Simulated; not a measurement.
# Pt3PdZr4Ge4, PBE: a self-consistent calculation at fixed positions

Program: an electronic-structure code (development build), plane waves with its own PAW datasets. The cell is a crystal's, with a point defect. It was generated, and needn't be a real material.

## Input

Lengths are in Å, energies in eV and positions fractional. Keys for the starting density, mixing and convergence are left out.

```yaml
crystal:
  lattice:
    - [6.812952, -0.091613, 0.053164]
    - [-0.054698, 4.071792, 0.053598]
    - [0.061202, 0.103346, 7.778064]
  atoms:
    - { symbol: Pt, position: [0.143733, 0.251438, 0.076181] }
    - { symbol: Pt, position: [0.347798, 0.763947, 0.579612] }
    - { symbol: Pd, position: [0.659547, 0.246171, 0.438212] }
    - { symbol: Pt, position: [0.842843, 0.775184, 0.93813] }
    - { symbol: Zr, position: [0.028656, 0.228169, 0.686251] }
    - { symbol: Zr, position: [0.465436, 0.744977, 0.168477] }
    - { symbol: Zr, position: [0.540408, 0.264821, 0.819482] }
    - { symbol: Zr, position: [0.973707, 0.774649, 0.308909] }
    - { symbol: Ge, position: [0.251823, 0.266666, 0.37092] }
    - { symbol: Ge, position: [0.231044, 0.765334, 0.868595] }
    - { symbol: Ge, position: [0.762404, 0.248673, 0.108241] }
    - { symbol: Ge, position: [0.752679, 0.739806, 0.624129] }
kpoints:
  mp_grid: { grid: [3, 5, 3], shift: [0.5, 0.5, 0.5] }
magnetization:
  spin_polarized: false
scf:
  occupations: { method: fermi_dirac }
  lower_state_search: "off"
hamiltonian:
  pseudopotentials: { kind: paw }
  xc: pbe
basis:
  ecutwfc: 420
```

## Result

- Free energy: -78467.9171 eV per cell, -6538.9931 eV per atom (its zero depends on the PAW datasets)
- Energy extrapolated to zero smearing: -78467.8510 eV per cell
- Valence electrons: 176
- k-points at the start of the run: 23
- Spin: not polarised

Electrons near each atom are the smooth valence density's integral over a sphere (radii in Å: Pt 1.40, Pd 1.40, Zr 1.40, Ge 1.40). The spheres may overlap, only waves up to 11 Å⁻¹ are summed, and the values aren't ionic charges.

| Atom | Electrons |
|---|---|
| Pt 1 | 17.16 |
| Pt 2 | 17.04 |
| Pd 3 | 17.36 |
| Pt 4 | 17.21 |
| Zr 5 | 9.98 |
| Zr 6 | 9.89 |
| Zr 7 | 9.95 |
| Zr 8 | 9.94 |
| Ge 9 | 13.28 |
| Ge 10 | 13.36 |
| Ge 11 | 13.38 |
| Ge 12 | 13.28 |

Long-wave Fourier components of the smooth valence density, as its integral over the cell times exp(-iG·r), in electrons:

| h k l | d, Å | Re | Im |
|---|---|---|---|
| 0 0 1 | 7.775 | 2.41 | 1.61 |
| 1 0 0 | 6.810 | 3.61 | 1.68 |
| 1 0 1 | 5.165 | 16.7 | -0.88 |
| 1 0 -1 | 5.082 | 18.9 | 2.77 |
| 0 1 0 | 4.070 | 4.17 | -0.78 |
| 0 0 2 | 3.888 | 15.2 | -3.85 |
| 0 1 1 | 3.646 | -24.3 | 2.66 |
| 0 1 -1 | 3.567 | 26.8 | -0.78 |
| 1 -1 0 | 3.536 | 1.27 | 0.89 |
| 1 1 0 | 3.452 | 5.14 | 0.13 |
| 2 0 0 | 3.405 | -33.3 | -1.74 |
| 1 0 2 | 3.400 | 4.71 | 7.47 |
| 1 0 -2 | 3.353 | -7.78 | 7.27 |
| 1 -1 -1 | 3.237 | 1.98 | 4.25 |

This state isn't known to be the ground state.
